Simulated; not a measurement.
# Se2Ni2, Hartree-Fock: a self-consistent calculation at fixed positions

Program: an electronic-structure code (development build), plane waves with its own PAW datasets. The cell matches entry 2022343 of the Crystallography Open Database, at 1.040 times its volume per atom.

## Input

Lengths are in Å, energies in eV and positions fractional. Keys for the starting density, mixing and convergence are left out.

```yaml
crystal:
  lattice:
    - [3.70948841, 0.0, 0.0]
    - [-1.85474927, 3.21251522, 0.0]
    - [0.0, 0.0, 5.42792313]
  atoms:
    - { symbol: Se, position: [0.33333, 0.66667, 0.25] }
    - { symbol: Se, position: [0.66667, 0.33333, 0.75] }
    - { symbol: Ni, position: [0.0, 0.0, 0.0], spin: 2.0 }
    - { symbol: Ni, position: [0.0, 0.0, 0.5], spin: -2.0 }
kpoints:
  mp_grid: { grid: [6, 6, 4], shift: [0, 0, 0] }
magnetization:
  spin_polarized: true
scf:
  occupations: { method: fermi_dirac, width: 0.0164 }
hamiltonian:
  pseudopotentials: { kind: paw }
  xc: hf
basis:
  ecutwfc: 420
```

## Result

- Free energy: -22466.5357 eV per cell, -5616.6339 eV per atom (its zero depends on the PAW datasets)
- Energy extrapolated to zero smearing: -22466.5357 eV per cell
- Valence electrons: 68
- k-points at the start of the run: 24
- Spin: collinear
- Total spin moment of the cell: about 0.0 μB

Electrons near each atom are the smooth valence density's integral over a sphere (radii in Å: Se 1.40, Ni 1.38). The spheres may overlap, only waves up to 11 Å⁻¹ are summed, and the values aren't ionic charges. The spin moments are the program's own, from other spheres that don't overlap.

| Atom | Electrons | Spin moment, μB |
|---|---|---|
| Se 1 | 15.49 | 0.00 |
| Se 2 | 15.49 | 0.00 |
| Ni 3 | 17.27 | 1.84 |
| Ni 4 | 17.27 | -1.84 |

Long-wave Fourier components of the smooth valence density, as its integral over the cell times exp(-iG·r), in electrons:

| h k l | d, Å | Re | Im |
|---|---|---|---|
| 1 -1 0 | 3.212 | 16.2 | 0.00 |
| 0 1 0 | 3.212 | 16.2 | 0.00 |
| 1 0 0 | 3.212 | 16.2 | 0.00 |
| 0 1 1 | 2.765 | 18.0 | 0.00 |
| 0 1 -1 | 2.765 | -18.0 | 0.00 |
| 1 0 1 | 2.765 | -18.0 | 0.00 |
| 1 0 -1 | 2.765 | 18.0 | 0.00 |
| 1 -1 1 | 2.765 | 18.0 | 0.00 |
| 1 -1 -1 | 2.765 | -18.0 | 0.00 |
| 0 0 2 | 2.714 | 5.14 | 0.00 |
| 1 -1 2 | 2.073 | 29.6 | 0.00 |
| 1 -1 -2 | 2.073 | 29.6 | 0.00 |
| 0 1 2 | 2.073 | 29.6 | 0.00 |
| 0 1 -2 | 2.073 | 29.6 | 0.00 |

This state isn't known to be the ground state.
